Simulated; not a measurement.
# NSnCa3, a composed functional: a self-consistent calculation at fixed positions

Program: an electronic-structure code (development build), plane waves with its own PAW datasets. The cell matches entry 1527235 of the Crystallography Open Database, at 1.021 times its volume per atom.

## Input

Lengths are in Å, energies in eV and positions fractional. Keys for the starting density, mixing and convergence are left out.

```yaml
crystal:
  lattice:
    - [4.979884, 0.0, 0.0]
    - [0.0, 4.979884, 0.0]
    - [0.0, 0.0, 4.979884]
  atoms:
    - { symbol: "N", position: [0.0, 0.0, 0.0] }
    - { symbol: Sn, position: [0.5, 0.5, 0.5] }
    - { symbol: Ca, position: [0.0, 0.5, 0.5] }
    - { symbol: Ca, position: [0.5, 0.0, 0.5] }
    - { symbol: Ca, position: [0.5, 0.5, 0.0] }
kpoints:
  mp_grid: { grid: [4, 4, 4], shift: [0.0, 0.0, 0.0] }
magnetization:
  spin_polarized: false
scf:
  occupations: { method: fermi_dirac }
  lower_state_search: "off"
hamiltonian:
  pseudopotentials: { kind: paw }
  xc: { exchange: r2scan, correlation: pbe }
basis:
  ecutwfc: 500
```

## Result

- Free energy: -11879.9351 eV per cell, -2375.9870 eV per atom (its zero depends on the PAW datasets)
- Energy extrapolated to zero smearing: -11879.8898 eV per cell
- Valence electrons: 49
- k-points at the start of the run: 10
- Spin: not polarised

Electrons near each atom are the smooth valence density's integral over a sphere (radii in Å: N 1.02, Sn 1.40, Ca 1.40). The spheres may overlap, only waves up to 11 Å⁻¹ are summed, and the values aren't ionic charges.

| Atom | Electrons |
|---|---|
| N 1 | 4.28 |
| Sn 2 | 13.24 |
| Ca 3 | 8.75 |
| Ca 4 | 8.75 |
| Ca 5 | 8.75 |

Long-wave Fourier components of the smooth valence density, as its integral over the cell times exp(-iG·r), in electrons:

| h k l | d, Å | Re | Im |
|---|---|---|---|
| 0 0 1 | 4.980 | -14.6 | 0.00 |
| 0 1 0 | 4.980 | -14.6 | 0.00 |
| 1 0 0 | 4.980 | -14.6 | 0.00 |
| 0 1 1 | 3.521 | 7.16 | 0.00 |
| 0 1 -1 | 3.521 | 7.16 | 0.00 |
| 1 0 1 | 3.521 | 7.16 | 0.00 |
| 1 0 -1 | 3.521 | 7.16 | 0.00 |
| 1 1 0 | 3.521 | 7.16 | 0.00 |
| 1 -1 0 | 3.521 | 7.16 | 0.00 |
| 1 1 1 | 2.875 | 11.6 | 0.00 |
| 1 1 -1 | 2.875 | 11.6 | 0.00 |
| 1 -1 1 | 2.875 | 11.6 | 0.00 |
| 1 -1 -1 | 2.875 | 11.6 | 0.00 |
| 0 0 2 | 2.490 | 23.5 | 0.00 |

This state isn't known to be the ground state.
